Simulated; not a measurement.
# Na5SCoO2, PBE +U: a self-consistent calculation at fixed positions

Program: an electronic-structure code (development build), plane waves with its own PAW datasets. The cell is strained, with displaced atoms. It was generated, and needn't be a real material.

## Input

Lengths are in Å, energies in eV and positions fractional. Keys for the starting density, mixing and convergence are left out.

```yaml
crystal:
  lattice:
    - [4.487232, 0.000284, 0.000614]
    - [0.000284, 4.489993, 0.001614]
    - [0.001075, 0.002827, 7.861846]
  atoms:
    - { symbol: Na, position: [0.042158, 0.964597, 0.486476] }
    - { symbol: S, position: [0.483946, 0.525665, 0.486105] }
    - { symbol: Na, position: [0.026194, 0.484138, 0.263396] }
    - { symbol: Na, position: [0.487712, 0.000554, 0.263572] }
    - { symbol: Na, position: [0.989924, 0.488133, 0.723861] }
    - { symbol: Na, position: [0.479502, 0.013365, 0.76135] }
    - { symbol: Co, position: [0.041884, 0.042717, 0.006062] }
    - { symbol: O, position: [0.016388, 0.99894, 0.222497] }
    - { symbol: O, position: [0.99961, 0.981666, 0.776682] }
  symmetry: { detect: false, time_reversal: true }
kpoints:
  mp_grid: { grid: [4, 4, 3], shift: [0.0, 0.0, 0.5] }
magnetization:
  spin_polarized: true
scf:
  occupations: { method: fermi_dirac }
  lower_state_search: "off"
hamiltonian:
  pseudopotentials: { kind: paw }
  xc: pbe
  hubbard:
    projectors: all-electron-ortho-atomic
    sites: [{ species: Co, l: d, u_eff: 6.72 }]
basis:
  ecutwfc: 420
```

## Result

- Free energy: -14597.0327 eV per cell, -1621.8925 eV per atom (its zero depends on the PAW datasets)
- Energy extrapolated to zero smearing: -14597.0327 eV per cell
- Valence electrons: 80
- k-points at the start of the run: 26
- Spin: collinear
- Total spin moment of the cell: about 2.0 μB

Electrons near each atom are the smooth valence density's integral over a sphere (radii in Å: Na 1.40, S 1.32, Co 1.39, O 0.95). The spheres may overlap, only waves up to 11 Å⁻¹ are summed, and the values aren't ionic charges. The spin moments are the program's own, from other spheres that don't overlap.

| Atom | Electrons | Spin moment, μB |
|---|---|---|
| Na 1 | 8.56 | 0.00 |
| S 2 | 5.32 | 0.00 |
| Na 3 | 8.48 | 0.00 |
| Na 4 | 8.50 | 0.00 |
| Na 5 | 8.42 | 0.00 |
| Na 6 | 8.45 | 0.00 |
| Co 7 | 17.30 | 1.71 |
| O 8 | 5.78 | 0.04 |
| O 9 | 5.68 | 0.03 |

Eigenvalues of the Hubbard occupation matrices (spin up; spin down):

- Co 7 3d: 0.83 0.99 0.99 0.99 1.00; 0.06 0.07 0.70 0.98 0.98

Long-wave Fourier components of the smooth valence density, as its integral over the cell times exp(-iG·r), in electrons:

| h k l | d, Å | Re | Im |
|---|---|---|---|
| 0 0 1 | 7.862 | 2.00 | -1.88 |
| 0 1 0 | 4.490 | 28.2 | -2.82 |
| 1 0 0 | 4.487 | 28.0 | -9.16 |
| 0 0 2 | 3.931 | -13.5 | 1.94 |
| 0 1 1 | 3.900 | 13.6 | -6.51 |
| 0 1 -1 | 3.898 | 13.8 | -5.01 |
| 1 0 1 | 3.898 | 8.29 | -2.11 |
| 1 0 -1 | 3.897 | 12.6 | -0.75 |
| 1 1 0 | 3.174 | 3.09 | -8.18 |
| 1 -1 0 | 3.174 | 4.28 | -3.53 |
| 0 1 2 | 2.959 | 6.20 | 2.47 |
| 1 0 2 | 2.957 | 7.93 | -6.23 |
| 0 1 -2 | 2.957 | 7.61 | -3.07 |
| 1 0 -2 | 2.956 | 7.00 | 0.64 |

This state isn't known to be the ground state.
